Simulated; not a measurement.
# BeAs6Cs2, a composed functional: a self-consistent calculation at fixed positions

Program: an electronic-structure code (development build), plane waves with its own PAW datasets. The cell is a known structure type with other elements put in, then strained and with its atoms displaced. It was generated, and needn't be a real material.

## Input

Lengths are in Å, energies in eV and positions fractional. Keys for the starting density, mixing and convergence are left out.

```yaml
crystal:
  lattice:
    - [3.501116, 6.06514, -0.005451]
    - [-3.509163, 6.069787, -0.009197]
    - [0.002944, -0.006644, 5.495703]
  atoms:
    - { symbol: Be, position: [0.001828, 0.987656, 0.993306] }
    - { symbol: As, position: [0.139252, 0.725127, 0.191723] }
    - { symbol: As, position: [0.132367, 0.130912, 0.19207] }
    - { symbol: As, position: [0.727514, 0.129986, 0.191593] }
    - { symbol: As, position: [0.870736, 0.269816, 0.788519] }
    - { symbol: As, position: [0.275325, 0.871069, 0.80386] }
    - { symbol: As, position: [0.873277, 0.860375, 0.789709] }
    - { symbol: Cs, position: [0.333846, 0.338507, 0.70348] }
    - { symbol: Cs, position: [0.653014, 0.671246, 0.32906] }
kpoints:
  mp_grid: { grid: [3, 3, 4], shift: [0.5, 0.5, 0.5] }
magnetization:
  spin_polarized: false
scf:
  occupations: { method: gaussian, width: 0.2038 }
  lower_state_search: "off"
hamiltonian:
  pseudopotentials: { kind: paw }
  xc: { exchange: r2scan, correlation: pbesol }
basis:
  ecutwfc: 500
```

## Result

- Free energy: -40701.1621 eV per cell, -4522.3513 eV per atom (its zero depends on the PAW datasets)
- Energy extrapolated to zero smearing: -40701.0692 eV per cell
- Valence electrons: 110
- k-points at the start of the run: 18
- Spin: not polarised

Electrons near each atom are the smooth valence density's integral over a sphere (radii in Å: Be 1.31, As 1.40, Cs 1.40). The spheres may overlap, only waves up to 11 Å⁻¹ are summed, and the values aren't ionic charges.

| Atom | Electrons |
|---|---|
| Be 1 | 4.48 |
| As 2 | 14.10 |
| As 3 | 14.06 |
| As 4 | 14.03 |
| As 5 | 14.00 |
| As 6 | 14.10 |
| As 7 | 14.09 |
| Cs 8 | 6.73 |
| Cs 9 | 6.73 |

Long-wave Fourier components of the smooth valence density, as its integral over the cell times exp(-iG·r), in electrons:

| h k l | d, Å | Re | Im |
|---|---|---|---|
| 0 1 0 | 6.074 | 27.2 | 0.70 |
| 1 1 0 | 6.067 | 26.8 | -0.42 |
| 1 0 0 | 6.067 | 26.6 | -1.14 |
| 0 0 1 | 5.496 | 21.5 | 1.63 |
| 0 1 -1 | 4.079 | 15.2 | -0.33 |
| 1 1 -1 | 4.078 | 7.13 | 1.42 |
| 1 0 -1 | 4.074 | 15.1 | -3.91 |
| 1 0 1 | 4.072 | 7.46 | -1.25 |
| 0 1 1 | 4.071 | 8.95 | -0.58 |
| 1 1 1 | 4.068 | 16.1 | 0.15 |
| 1 2 0 | 3.506 | -5.90 | -1.02 |
| 1 -1 0 | 3.505 | -5.82 | 0.44 |
| 2 1 0 | 3.502 | -5.97 | -0.03 |
| 0 2 0 | 3.037 | -25.4 | -0.39 |

This state isn't known to be the ground state.
